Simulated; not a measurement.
# Pd3Tl3O3, r2SCAN: a self-consistent calculation at fixed positions

Program: an electronic-structure code (development build), plane waves with its own PAW datasets. The cell is a known structure type with other elements put in, at an estimated volume. It was generated, and needn't be a real material.

## Input

Lengths are in Å, energies in eV and positions fractional. Keys for the starting density, mixing and convergence are left out.

```yaml
crystal:
  lattice:
    - [7.030774, 0.0, 0.0]
    - [-3.515387, 6.088832, 0.0]
    - [0.0, 0.0, 3.396993]
  atoms:
    - { symbol: Pd, position: [0.0, 0.0, 0.5] }
    - { symbol: Pd, position: [0.3333, 0.6667, 0.0] }
    - { symbol: Pd, position: [0.6667, 0.3333, 0.0] }
    - { symbol: Tl, position: [0.245, 0.0, 0.0] }
    - { symbol: Tl, position: [0.755, 0.755, 0.0] }
    - { symbol: Tl, position: [0.0, 0.245, 0.0] }
    - { symbol: O, position: [0.585, 0.0, 0.5] }
    - { symbol: O, position: [0.415, 0.415, 0.5] }
    - { symbol: O, position: [0.0, 0.585, 0.5] }
kpoints:
  mp_grid: { grid: [3, 3, 5], shift: [0.0, 0.0, 0.5] }
magnetization:
  spin_polarized: false
scf:
  occupations: { method: fermi_dirac }
  lower_state_search: "off"
hamiltonian:
  pseudopotentials: { kind: paw }
  xc: r2scan
total_charge: 1
basis:
  ecutwfc: 500
```

## Result

- Free energy: -57038.1925 eV per cell, -6337.5769 eV per atom (its zero depends on the PAW datasets)
- Energy extrapolated to zero smearing: -57038.0957 eV per cell
- Valence electrons: 110
- k-points at the start of the run: 12
- Spin: not polarised

Electrons near each atom are the smooth valence density's integral over a sphere (radii in Å: Pd 1.40, Tl 1.40, O 0.95). The spheres may overlap, only waves up to 11 Å⁻¹ are summed, and the values aren't ionic charges.

| Atom | Electrons |
|---|---|
| Pd 1 | 18.05 |
| Pd 2 | 16.89 |
| Pd 3 | 16.89 |
| Tl 4 | 11.45 |
| Tl 5 | 11.45 |
| Tl 6 | 11.45 |
| O 7 | 5.31 |
| O 8 | 5.31 |
| O 9 | 5.31 |

Long-wave Fourier components of the smooth valence density, as its integral over the cell times exp(-iG·r), in electrons:

| h k l | d, Å | Re | Im |
|---|---|---|---|
| 0 1 0 | 6.089 | 7.44 | 0.00 |
| 1 0 0 | 6.089 | 7.44 | 0.00 |
| 1 -1 0 | 6.089 | 7.42 | 0.00 |
| 1 1 0 | 3.515 | 25.4 | -6.19 |
| 1 -2 0 | 3.515 | 25.4 | -6.19 |
| 2 -1 0 | 3.515 | 25.4 | 6.19 |
| 0 0 1 | 3.397 | 21.6 | 0.00 |
| 0 2 0 | 3.044 | 1.92 | 0.00 |
| 2 0 0 | 3.044 | 1.92 | 0.00 |
| 2 -2 0 | 3.044 | 1.95 | 0.00 |
| 0 1 1 | 2.966 | -12.7 | 0.00 |
| 0 1 -1 | 2.966 | -12.7 | 0.00 |
| 1 0 1 | 2.966 | -12.7 | 0.00 |
| 1 0 -1 | 2.966 | -12.7 | 0.00 |

This state isn't known to be the ground state.
